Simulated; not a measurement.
# MnSbPd2, r2SCAN: a self-consistent calculation at fixed positions

Program: an electronic-structure code (development build), plane waves with its own PAW datasets. The cell matches entry 1538225 of the Crystallography Open Database, at 1.016 times its volume per atom.

## Input

Lengths are in Å, energies in eV and positions fractional. Keys for the starting density, mixing and convergence are left out.

```yaml
crystal:
  lattice:
    - [0.0, 3.22859, 3.22859]
    - [3.22859, 0.0, 3.22859]
    - [3.22859, 3.22859, 0.0]
  atoms:
    - { symbol: Mn, position: [0.0, 0.0, 0.0] }
    - { symbol: Sb, position: [0.5, 0.5, 0.5] }
    - { symbol: Pd, position: [0.25, 0.25, 0.25] }
    - { symbol: Pd, position: [0.75, 0.75, 0.75] }
kpoints:
  mp_grid: { grid: [5, 5, 5], shift: [0.0, 0.0, 0.0] }
magnetization:
  spin_polarized: false
scf:
  occupations: { method: fermi_dirac }
  lower_state_search: "off"
hamiltonian:
  pseudopotentials: { kind: paw }
  xc: r2scan
basis:
  ecutwfc: 500
```

## Result

- Free energy: -24373.1354 eV per cell, -6093.2839 eV per atom (its zero depends on the PAW datasets)
- Energy extrapolated to zero smearing: -24373.0209 eV per cell
- Valence electrons: 66
- k-points at the start of the run: 10
- Spin: not polarised

Electrons near each atom are the smooth valence density's integral over a sphere (radii in Å: Mn 1.40, Sb 1.40, Pd 1.40). The spheres may overlap, only waves up to 11 Å⁻¹ are summed, and the values aren't ionic charges.

| Atom | Electrons |
|---|---|
| Mn 1 | 14.18 |
| Sb 2 | 13.13 |
| Pd 3 | 17.37 |
| Pd 4 | 17.37 |

Long-wave Fourier components of the smooth valence density, as its integral over the cell times exp(-iG·r), in electrons:

| h k l | d, Å | Re | Im |
|---|---|---|---|
| 0 1 0 | 3.728 | 1.32 | 0.00 |
| 1 0 0 | 3.728 | 1.32 | 0.00 |
| 0 0 1 | 3.728 | 1.32 | 0.00 |
| 1 1 1 | 3.728 | 1.32 | 0.00 |
| 0 1 1 | 3.229 | -4.46 | 0.00 |
| 1 0 1 | 3.229 | -4.46 | 0.00 |
| 1 1 0 | 3.229 | -4.46 | 0.00 |
| 1 -1 0 | 2.283 | 33.0 | 0.00 |
| 0 1 -1 | 2.283 | 33.0 | 0.00 |
| 1 0 -1 | 2.283 | 33.0 | 0.00 |
| 1 2 1 | 2.283 | 33.0 | 0.00 |
| 2 1 1 | 2.283 | 33.0 | 0.00 |
| 1 1 2 | 2.283 | 33.0 | 0.00 |
| 0 2 1 | 1.947 | 1.67 | 0.00 |

This state isn't known to be the ground state.
